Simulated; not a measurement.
# O9BaTa2Bi2, PBE: a self-consistent calculation at fixed positions

Program: an electronic-structure code (development build), plane waves with its own PAW datasets. The cell is strained, with displaced atoms. It was generated, and needn't be a real material.

## Input

Lengths are in Å, energies in eV and positions fractional. Keys for the starting density, mixing and convergence are left out.

```yaml
crystal:
  lattice:
    - [-0.002114, 3.936116, 0.002144]
    - [3.926022, -0.002114, -0.001243]
    - [1.966003, 1.960016, -12.857263]
  atoms:
    - { symbol: O, position: [0.311345, 0.329851, 0.32505] }
    - { symbol: O, position: [0.642654, 0.64774, 0.680091] }
    - { symbol: Ba, position: [0.990576, 0.011142, 0.003283] }
    - { symbol: Ta, position: [0.394527, 0.426896, 0.186898] }
    - { symbol: Ta, position: [0.596318, 0.607268, 0.830693] }
    - { symbol: O, position: [0.49357, 0.533905, 0.006376] }
    - { symbol: O, position: [0.727584, 0.233401, 0.502412] }
    - { symbol: O, position: [0.28666, 0.743299, 0.503393] }
    - { symbol: O, position: [0.921471, 0.426495, 0.157038] }
    - { symbol: O, position: [0.415067, 0.925822, 0.16149] }
    - { symbol: O, position: [0.074726, 0.57765, 0.839731] }
    - { symbol: O, position: [0.562011, 0.080912, 0.837875] }
    - { symbol: Bi, position: [0.204074, 0.205038, 0.602486] }
    - { symbol: Bi, position: [0.809286, 0.808526, 0.402062] }
kpoints:
  mp_grid: { grid: [5, 5, 2], shift: [0.5, 0.5, 0.0] }
magnetization:
  spin_polarized: false
scf:
  occupations: { method: fermi_dirac }
  lower_state_search: "off"
hamiltonian:
  pseudopotentials: { kind: paw }
  xc: pbe
basis:
  ecutwfc: 420
```

## Result

- Free energy: -55723.8460 eV per cell, -3980.2747 eV per atom (its zero depends on the PAW datasets)
- Energy extrapolated to zero smearing: -55723.8460 eV per cell
- Valence electrons: 120
- k-points at the start of the run: 26
- Spin: not polarised

Electrons near each atom are the smooth valence density's integral over a sphere (radii in Å: O 0.95, Ba 1.40, Ta 1.40, Bi 1.40). The spheres may overlap, only waves up to 11 Å⁻¹ are summed, and the values aren't ionic charges.

| Atom | Electrons |
|---|---|
| O 1 | 5.76 |
| O 2 | 5.63 |
| Ba 3 | 7.45 |
| Ta 4 | 12.09 |
| Ta 5 | 11.93 |
| O 6 | 5.67 |
| O 7 | 5.63 |
| O 8 | 5.63 |
| O 9 | 5.78 |
| O 10 | 5.79 |
| O 11 | 5.81 |
| O 12 | 5.82 |
| Bi 13 | 12.51 |
| Bi 14 | 12.54 |

Long-wave Fourier components of the smooth valence density, as its integral over the cell times exp(-iG·r), in electrons:

| h k l | d, Å | Re | Im |
|---|---|---|---|
| 0 0 1 | 12.858 | -1.41 | -0.28 |
| 0 0 2 | 6.429 | 2.43 | 0.11 |
| 0 0 3 | 4.286 | -20.5 | 1.23 |
| 1 0 0 | 3.891 | -14.0 | -1.75 |
| 1 0 1 | 3.890 | -12.3 | -1.06 |
| 0 1 1 | 3.881 | -13.5 | 2.31 |
| 0 1 0 | 3.881 | -12.7 | 1.56 |
| 1 0 -1 | 3.579 | -1.03 | 2.10 |
| 1 0 2 | 3.575 | -6.02 | 2.56 |
| 0 1 2 | 3.570 | -3.42 | 2.03 |
| 0 1 -1 | 3.569 | -4.26 | 1.80 |
| 0 0 4 | 3.214 | -13.0 | -0.38 |
| 1 0 -2 | 3.127 | 23.2 | 1.36 |
| 1 0 3 | 3.124 | 26.6 | -2.83 |

This state isn't known to be the ground state.
